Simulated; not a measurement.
# B3Sc6Pr3, PBE +U: a self-consistent calculation at fixed positions

Program: an electronic-structure code (development build), plane waves with its own PAW datasets. The cell is a known structure type with other elements put in, at an estimated volume. It was generated, and needn't be a real material.

## Input

Lengths are in Å, energies in eV and positions fractional. Keys for the starting density, mixing and convergence are left out.

```yaml
crystal:
  lattice:
    - [2.871658, 4.973852, 0.0]
    - [-2.871658, 4.973852, 0.0]
    - [0.0, 0.0, 8.34349]
  symmetry: { detect: false, time_reversal: true }
  atoms:
    - { symbol: B, position: [0.5, 0.5, 0.5] }
    - { symbol: B, position: [0.5, 0.0, 0.83333] }
    - { symbol: B, position: [0.0, 0.5, 0.16667] }
    - { symbol: Sc, position: [0.1502, 0.1502, 0.0] }
    - { symbol: Sc, position: [0.8498, 0.3004, 0.33333] }
    - { symbol: Sc, position: [0.6996, 0.1502, 0.66667] }
    - { symbol: Sc, position: [0.8498, 0.8498, 0.0] }
    - { symbol: Sc, position: [0.1502, 0.6996, 0.33333] }
    - { symbol: Sc, position: [0.3004, 0.8498, 0.66667] }
    - { symbol: Pr, position: [0.5, 0.5, 0.0] }
    - { symbol: Pr, position: [0.5, 0.0, 0.33333] }
    - { symbol: Pr, position: [0.0, 0.5, 0.66667] }
kpoints:
  mp_grid: { grid: [4, 4, 2], shift: [0.0, 0.0, 0.0] }
magnetization:
  spin_polarized: false
scf:
  occupations: { method: fermi_dirac }
hamiltonian:
  pseudopotentials: { kind: paw }
  xc: pbe
  hubbard:
    projectors: all-electron-ortho-atomic
    sites: [{ species: Pr, l: f, u_eff: 3.56 }]
basis:
  ecutwfc: 420
```

## Result

- Free energy: -34078.7429 eV per cell, -2839.8952 eV per atom (its zero depends on the PAW datasets)
- Energy extrapolated to zero smearing: -34078.5483 eV per cell
- Valence electrons: 114
- k-points at the start of the run: 20
- Spin: not polarised

Electrons near each atom are the smooth valence density's integral over a sphere (radii in Å: B 1.15, Sc 1.40, Pr 1.40). The spheres may overlap, only waves up to 11 Å⁻¹ are summed, and the values aren't ionic charges.

| Atom | Electrons |
|---|---|
| B 1 | 2.86 |
| B 2 | 2.86 |
| B 3 | 2.86 |
| Sc 4 | 9.82 |
| Sc 5 | 9.82 |
| Sc 6 | 9.82 |
| Sc 7 | 9.82 |
| Sc 8 | 9.82 |
| Sc 9 | 9.82 |
| Pr 10 | 10.48 |
| Pr 11 | 10.48 |
| Pr 12 | 10.48 |

Eigenvalues of the Hubbard occupation matrices (for one spin):

- Pr 10 4f: 0.00 0.01 0.01 0.02 0.02 0.02 0.99
- Pr 11 4f: 0.00 0.01 0.01 0.02 0.02 0.02 0.98
- Pr 12 4f: 0.00 0.01 0.01 0.02 0.02 0.02 0.98

Long-wave Fourier components of the smooth valence density, as its integral over the cell times exp(-iG·r), in electrons:

| h k l | d, Å | Re | Im |
|---|---|---|---|
| 0 1 0 | 4.974 | 3.46 | 0.00 |
| 1 0 0 | 4.974 | 3.46 | 0.00 |
| 1 1 0 | 4.974 | 3.46 | 0.00 |
| 0 1 1 | 4.272 | 1.26 | 2.18 |
| 0 1 -1 | 4.272 | 1.26 | -2.18 |
| 1 0 1 | 4.272 | 1.26 | -2.18 |
| 1 0 -1 | 4.272 | 1.26 | 2.18 |
| 1 1 1 | 4.272 | -2.51 | 0.00 |
| 1 1 -1 | 4.272 | -2.51 | 0.00 |
| 0 1 2 | 3.196 | -1.76 | 3.05 |
| 0 1 -2 | 3.196 | -1.76 | -3.05 |
| 1 0 2 | 3.196 | -1.77 | -3.05 |
| 1 0 -2 | 3.196 | -1.77 | 3.05 |
| 1 1 2 | 3.196 | 3.53 | 0.00 |

This state isn't known to be the ground state.
